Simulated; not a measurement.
# Ge2EuPd2, PBEsol: a self-consistent calculation at fixed positions

Program: an electronic-structure code (development build), plane waves with its own PAW datasets. The cell is a known structure type with other elements put in, at an estimated volume. It was generated, and needn't be a real material.

## Input

Lengths are in Å, energies in eV and positions fractional. Keys for the starting density, mixing and convergence are left out.

```yaml
crystal:
  lattice:
    - [0.0, 4.43882, 0.0]
    - [4.43882, 0.0, 0.0]
    - [2.21941, 2.21941, -5.08559]
  atoms:
    - { symbol: Ge, position: [0.375, 0.375, 0.25] }
    - { symbol: Ge, position: [0.625, 0.625, 0.75] }
    - { symbol: Eu, position: [0.0, 0.0, 0.0] }
    - { symbol: Pd, position: [0.75, 0.25, 0.5] }
    - { symbol: Pd, position: [0.25, 0.75, 0.5] }
kpoints:
  mp_grid: { grid: [5, 5, 4], shift: [0.5, 0.5, 0.5] }
magnetization:
  spin_polarized: false
scf:
  occupations: { method: gaussian, width: 0.0978 }
  lower_state_search: "off"
hamiltonian:
  pseudopotentials: { kind: paw }
  xc: pbesol
basis:
  ecutwfc: 420
```

## Result

- Free energy: -30981.5952 eV per cell, -6196.3190 eV per atom (its zero depends on the PAW datasets)
- Energy extrapolated to zero smearing: -30981.4508 eV per cell
- Valence electrons: 81
- k-points at the start of the run: 30
- Spin: not polarised

Electrons near each atom are the smooth valence density's integral over a sphere (radii in Å: Ge 1.40, Eu 1.40, Pd 1.40). The spheres may overlap, only waves up to 11 Å⁻¹ are summed, and the values aren't ionic charges.

| Atom | Electrons |
|---|---|
| Ge 1 | 13.04 |
| Ge 2 | 13.04 |
| Eu 3 | 14.63 |
| Pd 4 | 17.34 |
| Pd 5 | 17.34 |

Long-wave Fourier components of the smooth valence density, as its integral over the cell times exp(-iG·r), in electrons:

| h k l | d, Å | Re | Im |
|---|---|---|---|
| 0 0 1 | 5.086 | -17.2 | 0.00 |
| 0 1 0 | 4.068 | -3.82 | 0.00 |
| 0 1 1 | 4.068 | -3.82 | 0.00 |
| 1 0 0 | 4.068 | -3.82 | 0.00 |
| 1 0 1 | 4.068 | -3.82 | 0.00 |
| 1 1 1 | 3.139 | 5.61 | 0.00 |
| 1 -1 0 | 3.139 | 5.61 | 0.00 |
| 0 1 2 | 2.694 | 21.4 | 0.00 |
| 0 1 -1 | 2.694 | 21.4 | 0.00 |
| 1 0 2 | 2.694 | 21.4 | 0.00 |
| 1 0 -1 | 2.694 | 21.4 | 0.00 |
| 1 1 0 | 2.671 | 29.6 | 0.00 |
| 1 1 2 | 2.671 | 29.6 | 0.00 |
| 1 -1 1 | 2.671 | 29.6 | 0.00 |

This state isn't known to be the ground state.
